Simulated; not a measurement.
# Sn2S2Ni3, a composed functional: a self-consistent calculation at fixed positions

Program: an electronic-structure code (development build), plane waves with its own PAW datasets. The cell is strained, with displaced atoms. It was generated, and needn't be a real material.

## Input

Lengths are in Å, energies in eV and positions fractional. Keys for the starting density, mixing and convergence are left out.

```yaml
crystal:
  lattice:
    - [2.816079, 1.554067, 4.442474]
    - [-2.626888, 1.60887, 4.305317]
    - [0.142056, -3.057461, 4.336073]
  atoms:
    - { symbol: Sn, position: [0.476183, 0.513195, 0.480759] }
    - { symbol: S, position: [0.200906, 0.24598, 0.20003] }
    - { symbol: S, position: [0.78035, 0.773306, 0.800459] }
    - { symbol: Ni, position: [0.494953, 0.495508, 0.996861] }
    - { symbol: Ni, position: [0.956427, 0.55123, 0.473542] }
    - { symbol: Ni, position: [0.506022, 0.975879, 0.467136] }
    - { symbol: Sn, position: [0.971702, 0.995887, 0.019269] }
kpoints:
  mp_grid: { grid: [2, 2, 3], shift: [0, 0, 0] }
magnetization:
  spin_polarized: false
scf:
  occupations: { method: fermi_dirac }
hamiltonian:
  pseudopotentials: { kind: paw }
  xc: { exchange: pbe, correlation: pbe, exx: { coeff: 0.42 } }
basis:
  ecutwfc: 420
```

## Result

The hybrid ran on the mesh above. Its free energy and density were then corrected to a 4×4×4 mesh, by adding the change that a PBE run showed between the two meshes.

- Free energy: -31378.9042 eV per cell, -4482.7006 eV per atom (its zero depends on the PAW datasets)
- Valence electrons: 94
- k-points at the start of the run: 8
- Spin: not polarised

Electrons near each atom are the smooth valence density's integral over a sphere (radii in Å: Sn 1.40, S 1.32, Ni 1.38). The spheres may overlap, only waves up to 11 Å⁻¹ are summed, and the values aren't ionic charges.

| Atom | Electrons |
|---|---|
| Sn 1 | 12.19 |
| S 2 | 5.62 |
| S 3 | 5.58 |
| Ni 4 | 18.23 |
| Ni 5 | 18.36 |
| Ni 6 | 18.04 |
| Sn 7 | 12.25 |

Long-wave Fourier components of the smooth valence density, as its integral over the cell times exp(-iG·r), in electrons:

| h k l | d, Å | Re | Im |
|---|---|---|---|
| 1 0 0 | 4.453 | -14.3 | 4.77 |
| 0 1 0 | 4.401 | -14.3 | 8.00 |
| 1 1 1 | 4.357 | 41.3 | 6.98 |
| 0 0 1 | 4.348 | -12.6 | -8.02 |
| 1 0 1 | 3.900 | -0.92 | -1.89 |
| 1 1 0 | 3.813 | -2.67 | 2.55 |
| 0 1 1 | 3.698 | -1.53 | -8.42 |
| 2 1 1 | 2.741 | 3.49 | 4.43 |
| 1 -1 0 | 2.718 | 8.18 | -1.50 |
| 0 1 -1 | 2.712 | 4.13 | -6.24 |
| 1 0 -1 | 2.664 | 5.03 | -2.11 |
| 1 1 2 | 2.650 | 5.73 | -7.06 |
| 1 2 1 | 2.646 | 3.35 | 8.43 |
| 2 0 1 | 2.361 | -10.8 | -9.78 |

This state isn't known to be the ground state.
